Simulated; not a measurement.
# Pd3HfSnMgO3, LDA: a self-consistent calculation at fixed positions

Program: an electronic-structure code (development build), plane waves with its own PAW datasets. The cell is a stack of two films. It was generated, and needn't be a real material.

## Input

Lengths are in Å, energies in eV and positions fractional. Keys for the starting density, mixing and convergence are left out.

```yaml
crystal:
  lattice:
    - [3.848452, 0.002451, 0.031944]
    - [-0.002451, -3.904305, -0.059654]
    - [0.067335, 0.125745, 8.393709]
  atoms:
    - { symbol: Pd, position: [0.172848, 0.988609, 0.346886] }
    - { symbol: Pd, position: [0.668692, 0.395922, 0.373561] }
    - { symbol: Pd, position: [0.120105, 0.463603, 0.120519] }
    - { symbol: Hf, position: [0.684276, 0.009013, 0.11781] }
    - { symbol: Sn, position: [0.698467, 0.269032, 0.650238] }
    - { symbol: Mg, position: [0.187761, 0.813047, 0.879924] }
    - { symbol: O, position: [0.229621, 0.209956, 0.861805] }
    - { symbol: O, position: [0.668557, 0.710816, 0.875541] }
    - { symbol: O, position: [0.151958, 0.734859, 0.645734] }
kpoints:
  mp_grid: { grid: [5, 5, 2], shift: [0.5, 0.5, 0.5] }
magnetization:
  spin_polarized: false
scf:
  occupations: { method: gaussian, width: 0.1619 }
  lower_state_search: "off"
hamiltonian:
  pseudopotentials: { kind: paw }
  xc: lda
basis:
  ecutwfc: 420
```

## Result

- Free energy: -45455.4057 eV per cell, -5050.6006 eV per atom (its zero depends on the PAW datasets)
- Energy extrapolated to zero smearing: -45455.3878 eV per cell
- Valence electrons: 122
- k-points at the start of the run: 25
- Spin: not polarised

Electrons near each atom are the smooth valence density's integral over a sphere (radii in Å: Pd 1.40, Hf 1.40, Sn 1.40, Mg 1.40, O 0.95). The spheres may overlap, only waves up to 11 Å⁻¹ are summed, and the values aren't ionic charges.

| Atom | Electrons |
|---|---|
| Pd 1 | 17.42 |
| Pd 2 | 17.57 |
| Pd 3 | 17.58 |
| Hf 4 | 24.13 |
| Sn 5 | 12.01 |
| Mg 6 | 11.49 |
| O 7 | 5.69 |
| O 8 | 5.61 |
| O 9 | 5.45 |

Long-wave Fourier components of the smooth valence density, as its integral over the cell times exp(-iG·r), in electrons:

| h k l | d, Å | Re | Im |
|---|---|---|---|
| 0 0 1 | 8.390 | 12.4 | -24.1 |
| 0 0 2 | 4.195 | -7.49 | -3.30 |
| 0 1 0 | 3.903 | 10.8 | -8.90 |
| 1 0 0 | 3.848 | 2.76 | 5.74 |
| 0 1 -1 | 3.580 | 16.6 | 16.6 |
| 1 0 1 | 3.519 | 9.16 | -4.03 |
| 0 1 1 | 3.499 | -1.11 | 3.36 |
| 1 0 -1 | 3.476 | -3.01 | -1.76 |
| 0 1 -2 | 2.902 | 4.50 | 2.30 |
| 1 0 2 | 2.859 | 16.0 | 2.21 |
| 0 1 2 | 2.815 | -9.51 | 1.75 |
| 1 0 -2 | 2.813 | -19.2 | 4.27 |
| 0 0 3 | 2.797 | 1.29 | -17.0 |
| 1 -1 0 | 2.741 | -17.6 | -6.63 |

This state isn't known to be the ground state.
